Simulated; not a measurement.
# SrPdSb3, r2SCAN: a self-consistent calculation at fixed positions

Program: an electronic-structure code (development build), plane waves with its own PAW datasets. The cell is a known structure type with other elements put in, at an estimated volume. It was generated, and needn't be a real material.

## Input

Lengths are in Å, energies in eV and positions fractional. Keys for the starting density, mixing and convergence are left out.

```yaml
crystal:
  lattice:
    - [0.0, 4.925678, 0.0]
    - [4.925678, 0.0, 0.0]
    - [2.462839, 2.462839, -5.774046]
  atoms:
    - { symbol: Sr, position: [0.0, 0.0, 0.0] }
    - { symbol: Pd, position: [0.642, 0.642, 0.716] }
    - { symbol: Sb, position: [0.745, 0.245, 0.51] }
    - { symbol: Sb, position: [0.245, 0.745, 0.51] }
    - { symbol: Sb, position: [0.409, 0.409, 0.182] }
kpoints:
  mp_grid: { grid: [4, 4, 3], shift: [0.5, 0.5, 0.5] }
magnetization:
  spin_polarized: false
scf:
  occupations: { method: fermi_dirac }
  lower_state_search: "off"
hamiltonian:
  pseudopotentials: { kind: paw }
  xc: r2scan
basis:
  ecutwfc: 500
```

## Result

- Free energy: -30040.7047 eV per cell, -6008.1409 eV per atom (its zero depends on the PAW datasets)
- Energy extrapolated to zero smearing: -30040.6526 eV per cell
- Valence electrons: 73
- k-points at the start of the run: 16
- Spin: not polarised

Electrons near each atom are the smooth valence density's integral over a sphere (radii in Å: Sr 1.40, Pd 1.40, Sb 1.40). The spheres may overlap, only waves up to 11 Å⁻¹ are summed, and the values aren't ionic charges.

| Atom | Electrons |
|---|---|
| Sr 1 | 7.94 |
| Pd 2 | 17.37 |
| Sb 3 | 13.05 |
| Sb 4 | 13.05 |
| Sb 5 | 13.11 |

Long-wave Fourier components of the smooth valence density, as its integral over the cell times exp(-iG·r), in electrons:

| h k l | d, Å | Re | Im |
|---|---|---|---|
| 0 0 1 | 5.774 | -15.8 | 5.60 |
| 0 1 0 | 4.531 | -12.4 | 5.23 |
| 0 1 1 | 4.531 | -12.4 | -5.23 |
| 1 0 0 | 4.531 | -12.4 | 5.23 |
| 1 0 1 | 4.531 | -12.4 | -5.23 |
| 1 1 1 | 3.483 | 8.37 | 0.00 |
| 1 -1 0 | 3.483 | 8.38 | 0.00 |
| 0 1 2 | 3.033 | 16.4 | 3.61 |
| 0 1 -1 | 3.033 | 16.4 | -3.61 |
| 1 0 2 | 3.033 | 16.4 | 3.61 |
| 1 0 -1 | 3.033 | 16.4 | -3.61 |
| 1 1 0 | 2.982 | 23.3 | -2.25 |
| 1 1 2 | 2.982 | 23.3 | 2.25 |
| 1 -1 1 | 2.982 | 23.3 | 2.25 |

This state isn't known to be the ground state.
